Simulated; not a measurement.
# Sb3Ti2Cu, HSE06: a self-consistent calculation at fixed positions

Program: an electronic-structure code (development build), plane waves with its own PAW datasets. The cell matches entry 1526687 of the Crystallography Open Database, at 1.044 times its volume per atom.

## Input

Lengths are in Å, energies in eV and positions fractional. Keys for the starting density, mixing and convergence are left out.

```yaml
crystal:
  lattice:
    - [3.980652, 0.0, 0.0]
    - [0.0, 3.980652, 0.0]
    - [0.0, 0.0, 8.76975]
  atoms:
    - { symbol: Sb, position: [0.0, 0.5, 0.3835] }
    - { symbol: Sb, position: [0.5, 0.0, 0.6165] }
    - { symbol: Ti, position: [0.0, 0.5, 0.7315], spin: 1.0 }
    - { symbol: Ti, position: [0.5, 0.0, 0.2685], spin: 1.0 }
    - { symbol: Sb, position: [0.5, 0.5, 0.0] }
    - { symbol: Cu, position: [0.0, 0.0, 0.0], spin: 1.0 }
kpoints:
  mp_grid: { grid: [5, 5, 2], shift: [0, 0, 0] }
magnetization:
  spin_polarized: true
scf:
  occupations: { method: gaussian, width: 0.033 }
hamiltonian:
  pseudopotentials: { kind: paw }
  xc: hse06
basis:
  ecutwfc: 420
```

## Result

- Free energy: -31089.5772 eV per cell, -5181.5962 eV per atom (its zero depends on the PAW datasets)
- Energy extrapolated to zero smearing: -31089.5766 eV per cell
- Valence electrons: 88
- k-points at the start of the run: 12
- Spin: collinear
- Total spin moment of the cell: about 1.8 μB

Electrons near each atom are the smooth valence density's integral over a sphere (radii in Å: Sb 1.40, Ti 1.40, Cu 1.40). The spheres may overlap, only waves up to 11 Å⁻¹ are summed, and the values aren't ionic charges. The spin moments are the program's own, from other spheres that don't overlap.

| Atom | Electrons | Spin moment, μB |
|---|---|---|
| Sb 1 | 13.06 | -0.04 |
| Sb 2 | 13.07 | -0.04 |
| Ti 3 | 10.53 | 1.01 |
| Ti 4 | 10.50 | 0.66 |
| Sb 5 | 13.04 | -0.06 |
| Cu 6 | 18.34 | 0.01 |

Long-wave Fourier components of the smooth valence density, as its integral over the cell times exp(-iG·r), in electrons:

| h k l | d, Å | Re | Im |
|---|---|---|---|
| 0 0 1 | 8.770 | 8.96 | 0.01 |
| 0 0 2 | 4.385 | 12.6 | -0.03 |
| 0 1 0 | 3.981 | 5.37 | 0.00 |
| 1 0 0 | 3.981 | 5.40 | 0.00 |
| 0 1 1 | 3.625 | 5.52 | -2.62 |
| 0 1 -1 | 3.625 | 5.52 | 2.62 |
| 1 0 1 | 3.625 | 5.53 | 2.68 |
| 1 0 -1 | 3.625 | 5.53 | -2.68 |
| 0 1 2 | 2.947 | 5.80 | -14.1 |
| 0 1 -2 | 2.947 | 5.80 | 14.1 |
| 1 0 2 | 2.947 | 5.74 | 14.0 |
| 1 0 -2 | 2.947 | 5.74 | -14.0 |
| 0 0 3 | 2.923 | 38.1 | -0.03 |
| 1 1 0 | 2.815 | -7.78 | 0.00 |

This state isn't known to be the ground state.
